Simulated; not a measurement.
# Co4N8C4, r2SCAN: a self-consistent calculation at fixed positions

Program: an electronic-structure code (development build), plane waves with its own PAW datasets. The cell is a slab in vacuum. It was generated, and needn't be a real material.

## Input

Lengths are in Å, energies in eV and positions fractional. Keys for the starting density, mixing and convergence are left out.

```yaml
crystal:
  lattice:
    - [3.259286, 0.0, 0.0]
    - [0.018144, -9.307614, 0.0]
    - [0.0, 0.0, 21.76587526]
  atoms:
    - { symbol: Co, position: [0.425485, 0.502981, 0.47870394] }
    - { symbol: Co, position: [0.920597, 0.502074, 0.60929034] }
    - { symbol: Co, position: [0.410839, 0.00679, 0.47766795] }
    - { symbol: Co, position: [0.913419, 0.007779, 0.60948044] }
    - { symbol: "N", position: [0.91068, 0.377663, 0.4366997] }
    - { symbol: "N", position: [0.424598, 0.381982, 0.56398084] }
    - { symbol: "N", position: [0.413303, 0.887661, 0.393066] }
    - { symbol: "N", position: [0.92058, 0.887349, 0.52107241] }
    - { symbol: "N", position: [0.914822, 0.121132, 0.43475073] }
    - { symbol: "N", position: [0.419268, 0.12218, 0.56392573] }
    - { symbol: "N", position: [0.420708, 0.616376, 0.39051956] }
    - { symbol: "N", position: [0.921099, 0.625669, 0.51939502] }
    - { symbol: C, position: [0.92302, 0.254679, 0.43298947] }
    - { symbol: C, position: [0.415526, 0.258423, 0.56366294] }
    - { symbol: C, position: [0.41742, 0.752966, 0.39085264] }
    - { symbol: C, position: [0.928497, 0.751198, 0.51920731] }
kpoints:
  mp_grid: { grid: [6, 2, 1], shift: [0.0, 0.5, 0.0] }
magnetization:
  spin_polarized: false
scf:
  occupations: { method: cold, width: 0.0156 }
  lower_state_search: "off"
hamiltonian:
  pseudopotentials: { kind: paw }
  xc: r2scan
efield:
  axis: 3
  dipole_correction: true
basis:
  ecutwfc: 500
```

## Result

- Free energy: -24595.7036 eV per cell, -1537.2315 eV per atom (its zero depends on the PAW datasets)
- Energy extrapolated to zero smearing: -24595.7034 eV per cell
- Valence electrons: 124
- k-points at the start of the run: 6
- Spin: not polarised

Electrons near each atom are the smooth valence density's integral over a sphere (radii in Å: Co 1.39, N 1.02, C 1.06). The spheres may overlap, only waves up to 11 Å⁻¹ are summed, and the values aren't ionic charges.

| Atom | Electrons |
|---|---|
| Co 1 | 16.30 |
| Co 2 | 16.03 |
| Co 3 | 16.36 |
| Co 4 | 16.05 |
| N 5 | 5.44 |
| N 6 | 5.49 |
| N 7 | 5.07 |
| N 8 | 5.23 |
| N 9 | 5.23 |
| N 10 | 5.24 |
| N 11 | 5.03 |
| N 12 | 5.45 |
| C 13 | 5.46 |
| C 14 | 5.37 |
| C 15 | 4.98 |
| C 16 | 5.29 |

Long-wave Fourier components of the smooth valence density, as the integral over the cell of the density times exp(-iG·r), in electrons:

| h k l | d, Å | Re | Im |
|---|---|---|---|
| 0 0 1 | 21.766 | -110 | 9.58 |
| 0 0 2 | 10.883 | 72.6 | -13.3 |
| 0 1 0 | 9.308 | 0.06 | -1.35 |
| 0 1 1 | 8.558 | 5.11 | 1.66 |
| 0 1 -1 | 8.558 | -5.22 | 2.06 |
| 0 0 3 | 7.255 | -29.2 | 8.57 |
| 0 1 2 | 7.074 | -7.24 | -2.28 |
| 0 1 -2 | 7.074 | 7.29 | -3.05 |
| 0 1 3 | 5.722 | 5.01 | 1.61 |
| 0 1 -3 | 5.722 | -4.88 | 2.64 |
| 0 0 4 | 5.441 | -3.97 | 3.03 |
| 0 1 4 | 4.698 | 0.55 | 1.50 |
| 0 1 -4 | 4.698 | -0.96 | 0.44 |
| 0 2 0 | 4.654 | 49.6 | -3.10 |

This state isn't known to be the ground state. Spin polarisation was switched off, and a magnetic state may lie much lower.
